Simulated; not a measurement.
# Ag4O2, a composed functional: a self-consistent calculation at fixed positions

Program: an electronic-structure code (development build), plane waves with its own PAW datasets. The cell is a known structure type with other elements put in, at an estimated volume. It was generated, and needn't be a real material.

## Input

Lengths are in Å, energies in eV and positions fractional. Keys for the starting density, mixing and convergence are left out.

```yaml
crystal:
  lattice:
    - [4.757195, 0.0, 0.0]
    - [0.0, 4.757195, 0.0]
    - [0.0, 0.0, 4.757195]
  atoms:
    - { symbol: Ag, position: [0.25, 0.25, 0.25] }
    - { symbol: Ag, position: [0.25, 0.75, 0.75] }
    - { symbol: Ag, position: [0.75, 0.75, 0.25] }
    - { symbol: Ag, position: [0.75, 0.25, 0.75] }
    - { symbol: O, position: [0.0, 0.0, 0.0] }
    - { symbol: O, position: [0.5, 0.5, 0.5] }
kpoints:
  mp_grid: { grid: [2, 2, 2], shift: [0, 0, 0] }
magnetization:
  spin_polarized: false
scf:
  occupations: { method: gaussian, width: 0.1147 }
hamiltonian:
  pseudopotentials: { kind: paw }
  xc: { preset: r2scan0, exx: 0.394 }
basis:
  ecutwfc: 500
```

## Result

The hybrid ran on the mesh above. Its free energy and density were then corrected to a 4×4×4 mesh, by adding the change that an r2SCAN run showed between the two meshes.

- Free energy: -31543.6447 eV per cell, -5257.2741 eV per atom (its zero depends on the PAW datasets)
- Valence electrons: 88
- k-points at the start of the run: 4
- Spin: not polarised

Electrons near each atom are the smooth valence density's integral over a sphere (radii in Å: Ag 1.40, O 0.95). The spheres may overlap, only waves up to 11 Å⁻¹ are summed, and the values aren't ionic charges.

| Atom | Electrons |
|---|---|
| Ag 1 | 18.16 |
| Ag 2 | 18.16 |
| Ag 3 | 18.16 |
| Ag 4 | 18.16 |
| O 5 | 5.73 |
| O 6 | 5.73 |

Long-wave Fourier components of the smooth valence density, as its integral over the cell times exp(-iG·r), in electrons:

| h k l | d, Å | Re | Im |
|---|---|---|---|
| 0 1 1 | 3.364 | 9.55 | 0.00 |
| 0 1 -1 | 3.364 | 9.55 | 0.00 |
| 1 0 1 | 3.364 | 9.55 | 0.00 |
| 1 0 -1 | 3.364 | 9.55 | 0.00 |
| 1 1 0 | 3.364 | 9.55 | 0.00 |
| 1 -1 0 | 3.364 | 9.55 | 0.00 |
| 1 1 1 | 2.747 | 0.00 | 47.4 |
| 1 1 -1 | 2.747 | 0.00 | -47.4 |
| 1 -1 1 | 2.747 | 0.00 | -47.4 |
| 1 -1 -1 | 2.747 | 0.00 | 47.4 |
| 0 0 2 | 2.379 | -34.2 | 0.00 |
| 0 2 0 | 2.379 | -34.2 | 0.00 |
| 2 0 0 | 2.379 | -34.2 | 0.00 |
| 1 1 2 | 1.942 | 5.82 | 0.00 |

This state isn't known to be the ground state.
